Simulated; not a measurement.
# InGe2, PBE: a self-consistent calculation at fixed positions

Program: an electronic-structure code (development build), plane waves with its own PAW datasets. The cell is a known structure type with other elements put in, at an estimated volume. It was generated, and needn't be a real material.

## Input

Lengths are in Å, energies in eV and positions fractional. Keys for the starting density, mixing and convergence are left out.

```yaml
crystal:
  lattice:
    - [3.294941, 0.0, 0.0]
    - [-1.647471, 2.853505, 0.0]
    - [-1.647471, 0.951168, 6.010479]
  atoms:
    - { symbol: In, position: [0.3333, 0.6667, 0.0] }
    - { symbol: Ge, position: [0.5763, 0.4237, 0.729] }
    - { symbol: Ge, position: [0.7547, 0.2453, 0.264] }
kpoints:
  mp_grid: { grid: [6, 6, 3], shift: [0.5, 0.5, 0.0] }
magnetization:
  spin_polarized: false
scf:
  occupations: { method: fermi_dirac }
  lower_state_search: "off"
hamiltonian:
  pseudopotentials: { kind: paw }
  xc: pbe
basis:
  ecutwfc: 420
```

## Result

- Free energy: -14184.3295 eV per cell, -4728.1098 eV per atom (its zero depends on the PAW datasets)
- Energy extrapolated to zero smearing: -14184.3106 eV per cell
- Valence electrons: 41
- k-points at the start of the run: 33
- Spin: not polarised

Electrons near each atom are the smooth valence density's integral over a sphere (radii in Å: In 1.40, Ge 1.40). The spheres may overlap, only waves up to 11 Å⁻¹ are summed, and the values aren't ionic charges.

| Atom | Electrons |
|---|---|
| In 1 | 12.20 |
| Ge 2 | 12.95 |
| Ge 3 | 13.00 |

Long-wave Fourier components of the smooth valence density, as its integral over the cell times exp(-iG·r), in electrons:

| h k l | d, Å | Re | Im |
|---|---|---|---|
| 0 0 1 | 6.011 | 8.32 | -0.06 |
| 0 0 2 | 3.005 | -11.3 | -0.83 |
| 0 1 0 | 2.818 | -11.5 | -7.42 |
| 1 0 0 | 2.818 | -11.5 | 7.42 |
| 1 -1 -1 | 2.818 | -11.5 | -7.42 |
| 0 1 1 | 2.720 | -7.32 | -0.97 |
| 1 0 -1 | 2.720 | -7.32 | 0.97 |
| 1 -1 0 | 2.720 | -7.32 | -0.96 |
| 1 0 1 | 2.411 | 2.44 | -14.1 |
| 0 1 -1 | 2.411 | 2.44 | 14.1 |
| 1 -1 -2 | 2.411 | 2.43 | 14.0 |
| 0 1 2 | 2.238 | 4.25 | 18.0 |
| 1 0 -2 | 2.238 | 4.25 | -18.0 |
| 1 -1 1 | 2.238 | 4.24 | 18.0 |

This state isn't known to be the ground state.
